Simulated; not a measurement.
# SrIrO3, r2SCAN: a self-consistent calculation at fixed positions

Program: an electronic-structure code (development build), plane waves with its own PAW datasets. The cell is a known structure type with other elements put in, at an estimated volume. It was generated, and needn't be a real material.

## Input

Lengths are in Å, energies in eV and positions fractional. Keys for the starting density, mixing and convergence are left out.

```yaml
crystal:
  lattice:
    - [4.006229, 0.0, 0.0]
    - [0.0, 4.006229, 0.0]
    - [0.0, 0.0, 4.006229]
  atoms:
    - { symbol: Sr, position: [0.5, 0.5, 0.5] }
    - { symbol: Ir, position: [0.0, 0.0, 0.0] }
    - { symbol: O, position: [0.0, 0.5, 0.0] }
    - { symbol: O, position: [0.5, 0.0, 0.0] }
    - { symbol: O, position: [0.0, 0.0, 0.5] }
kpoints:
  mp_grid: { grid: [5, 5, 5], shift: [0.0, 0.0, 0.0] }
magnetization:
  spin_polarized: false
scf:
  occupations: { method: gaussian, width: 0.0831 }
  lower_state_search: "off"
hamiltonian:
  pseudopotentials: { kind: paw }
  xc: r2scan
basis:
  ecutwfc: 500
```

## Result

- Free energy: -17210.2083 eV per cell, -3442.0417 eV per atom (its zero depends on the PAW datasets)
- Energy extrapolated to zero smearing: -17210.2025 eV per cell
- Valence electrons: 45
- k-points at the start of the run: 10
- Spin: not polarised

Electrons near each atom are the smooth valence density's integral over a sphere (radii in Å: Sr 1.40, Ir 1.40, O 0.95). The spheres may overlap, only waves up to 11 Å⁻¹ are summed, and the values aren't ionic charges.

| Atom | Electrons |
|---|---|
| Sr 1 | 7.99 |
| Ir 2 | 16.38 |
| O 3 | 5.76 |
| O 4 | 5.76 |
| O 5 | 5.76 |

Long-wave Fourier components of the smooth valence density, as its integral over the cell times exp(-iG·r), in electrons:

| h k l | d, Å | Re | Im |
|---|---|---|---|
| 0 0 1 | 4.006 | 11.2 | 0.00 |
| 0 1 0 | 4.006 | 11.2 | 0.00 |
| 1 0 0 | 4.006 | 11.2 | 0.00 |
| 0 1 1 | 2.833 | 9.15 | 0.00 |
| 0 1 -1 | 2.833 | 9.15 | 0.00 |
| 1 0 1 | 2.833 | 9.15 | 0.00 |
| 1 0 -1 | 2.833 | 9.15 | 0.00 |
| 1 1 0 | 2.833 | 9.15 | 0.00 |
| 1 -1 0 | 2.833 | 9.15 | 0.00 |
| 1 1 1 | 2.313 | -6.78 | 0.00 |
| 1 1 -1 | 2.313 | -6.78 | 0.00 |
| 1 -1 1 | 2.313 | -6.78 | 0.00 |
| 1 -1 -1 | 2.313 | -6.78 | 0.00 |
| 0 0 2 | 2.003 | 17.0 | 0.00 |

This state isn't known to be the ground state.
